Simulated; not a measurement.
# Cm2O4, PBE: a self-consistent calculation at fixed positions

Program: an electronic-structure code (development build), plane waves with its own PAW datasets. The cell is strained, with displaced atoms. It was generated, and needn't be a real material.

## Input

Lengths are in Å, energies in eV and positions fractional. Keys for the starting density, mixing and convergence are left out.

```yaml
crystal:
  lattice:
    - [-5.367659, 2.679161, 2.681416]
    - [2.68506, -0.005415, 2.689292]
    - [2.690011, 2.701888, -0.010366]
  atoms:
    - { symbol: Cm, position: [0.969116, 0.066319, 0.959735] }
    - { symbol: Cm, position: [0.489922, 0.438708, 0.509399] }
    - { symbol: O, position: [0.121377, 0.42291, 0.375561] }
    - { symbol: O, position: [0.620309, 0.870071, 0.935149] }
    - { symbol: O, position: [0.397361, 0.133119, 0.163049] }
    - { symbol: O, position: [0.854553, 0.629827, 0.581268] }
kpoints:
  mp_grid: { grid: [3, 6, 6], shift: [0.0, 0.5, 0.0] }
magnetization:
  spin_polarized: false
scf:
  occupations: { method: fermi_dirac }
  lower_state_search: "off"
hamiltonian:
  pseudopotentials: { kind: paw }
  xc: pbe
basis:
  ecutwfc: 420
```

## Result

- Free energy: -34657.3022 eV per cell, -5776.2170 eV per atom (its zero depends on the PAW datasets)
- Energy extrapolated to zero smearing: -34656.9069 eV per cell
- Valence electrons: 60
- k-points at the start of the run: 54
- Spin: not polarised

Electrons near each atom are the smooth valence density's integral over a sphere (radii in Å: Cm 1.40, O 0.95). The spheres may overlap, only waves up to 11 Å⁻¹ are summed, and the values aren't ionic charges.

| Atom | Electrons |
|---|---|
| Cm 1 | 15.63 |
| Cm 2 | 15.79 |
| O 3 | 5.63 |
| O 4 | 5.71 |
| O 5 | 5.69 |
| O 6 | 5.71 |

Long-wave Fourier components of the smooth valence density, as the integral over the cell of the density times exp(-iG·r), in electrons:

| h k l | d, Å | Re | Im |
|---|---|---|---|
| 1 0 0 | 6.194 | -1.35 | 2.99 |
| 0 0 1 | 3.261 | -1.00 | 0.03 |
| 0 1 0 | 3.249 | -1.15 | -6.94 |
| 1 -1 -1 | 3.241 | 0.38 | 7.30 |
| 1 0 -1 | 3.119 | 17.7 | 0.35 |
| 1 -1 0 | 3.111 | 16.4 | 2.40 |
| 0 1 1 | 3.103 | 21.9 | 1.41 |
| 2 0 0 | 3.097 | 19.6 | 4.66 |
| 1 0 1 | 2.697 | 0.36 | 5.00 |
| 1 1 0 | 2.690 | -0.47 | 3.09 |
| 2 -1 -1 | 2.686 | -0.56 | -0.40 |
| 2 0 -1 | 2.471 | 1.42 | -1.07 |
| 2 -1 0 | 2.469 | -1.72 | 9.55 |
| 1 1 1 | 2.464 | 2.71 | -0.44 |

This state isn't known to be the ground state. Spin polarisation was switched off, and a magnetic state may lie much lower.
